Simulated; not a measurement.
# Co2O6BaIn, PBE0: a self-consistent calculation at fixed positions

Program: an electronic-structure code (development build), plane waves with its own PAW datasets. The cell is a known structure type with other elements put in, then strained and with its atoms displaced. It was generated, and needn't be a real material.

## Input

Lengths are in Å, energies in eV and positions fractional. Keys for the starting density, mixing and convergence are left out.

```yaml
crystal:
  lattice:
    - [3.872921, -0.068458, 0.002206]
    - [-0.068458, 3.900011, -0.032759]
    - [0.004308, -0.06397, 7.791928]
  atoms:
    - { symbol: Co, position: [0.488394, 0.510954, 0.25366] }
    - { symbol: Co, position: [0.495205, 0.492053, 0.755197] }
    - { symbol: O, position: [0.498752, 0.999345, 0.218642] }
    - { symbol: O, position: [0.997681, 0.508839, 0.220057] }
    - { symbol: O, position: [0.513093, 0.004267, 0.769974] }
    - { symbol: O, position: [0.978979, 0.500791, 0.780204] }
    - { symbol: Ba, position: [0.993614, 0.010017, 0.987172] }
    - { symbol: In, position: [0.980502, 0.004942, 0.501199] }
    - { symbol: O, position: [0.508935, 0.509391, 0.996429] }
    - { symbol: O, position: [0.486706, 0.482509, 0.502329] }
kpoints:
  mp_grid: { grid: [3, 3, 2], shift: [0, 0, 0] }
magnetization:
  spin_polarized: false
scf:
  occupations: { method: cold, width: 0.0286 }
hamiltonian:
  pseudopotentials: { kind: paw }
  xc: pbe0
basis:
  ecutwfc: 420
```

## Result

The hybrid ran on the mesh above. Its free energy and density were then corrected to a 5×5×3 mesh, by adding the change that a PBE run showed between the two meshes.

- Free energy: -25200.0630 eV per cell, -2520.0063 eV per atom (its zero depends on the PAW datasets)
- Valence electrons: 93
- k-points at the start of the run: 10
- Spin: not polarised

Electrons near each atom are the smooth valence density's integral over a sphere (radii in Å: Co 1.39, O 0.95, Ba 1.40, In 1.40). The spheres may overlap, only waves up to 11 Å⁻¹ are summed, and the values aren't ionic charges.

| Atom | Electrons |
|---|---|
| Co 1 | 17.26 |
| Co 2 | 17.50 |
| O 3 | 5.61 |
| O 4 | 5.61 |
| O 5 | 5.65 |
| O 6 | 5.66 |
| Ba 7 | 7.51 |
| In 8 | 10.80 |
| O 9 | 5.65 |
| O 10 | 5.60 |

Long-wave Fourier components of the smooth valence density, as its integral over the cell times exp(-iG·r), in electrons:

| h k l | d, Å | Re | Im |
|---|---|---|---|
| 0 0 1 | 7.791 | 0.98 | 1.02 |
| 0 1 0 | 3.898 | -23.5 | -0.42 |
| 0 0 2 | 3.896 | -22.5 | 1.63 |
| 1 0 0 | 3.871 | -23.7 | 0.87 |
| 0 1 -1 | 3.509 | -6.24 | 0.54 |
| 1 0 1 | 3.468 | -5.23 | 0.14 |
| 1 0 -1 | 3.466 | -2.04 | -0.11 |
| 0 1 1 | 3.463 | -2.26 | 1.08 |
| 1 -1 0 | 2.796 | 25.0 | 2.07 |
| 0 1 -2 | 2.779 | 24.8 | 0.65 |
| 1 0 2 | 2.747 | 24.7 | 0.71 |
| 1 0 -2 | 2.745 | 25.1 | 1.64 |
| 0 1 2 | 2.733 | 24.7 | -2.62 |
| 1 1 0 | 2.700 | 24.5 | 1.92 |

This state isn't known to be the ground state.
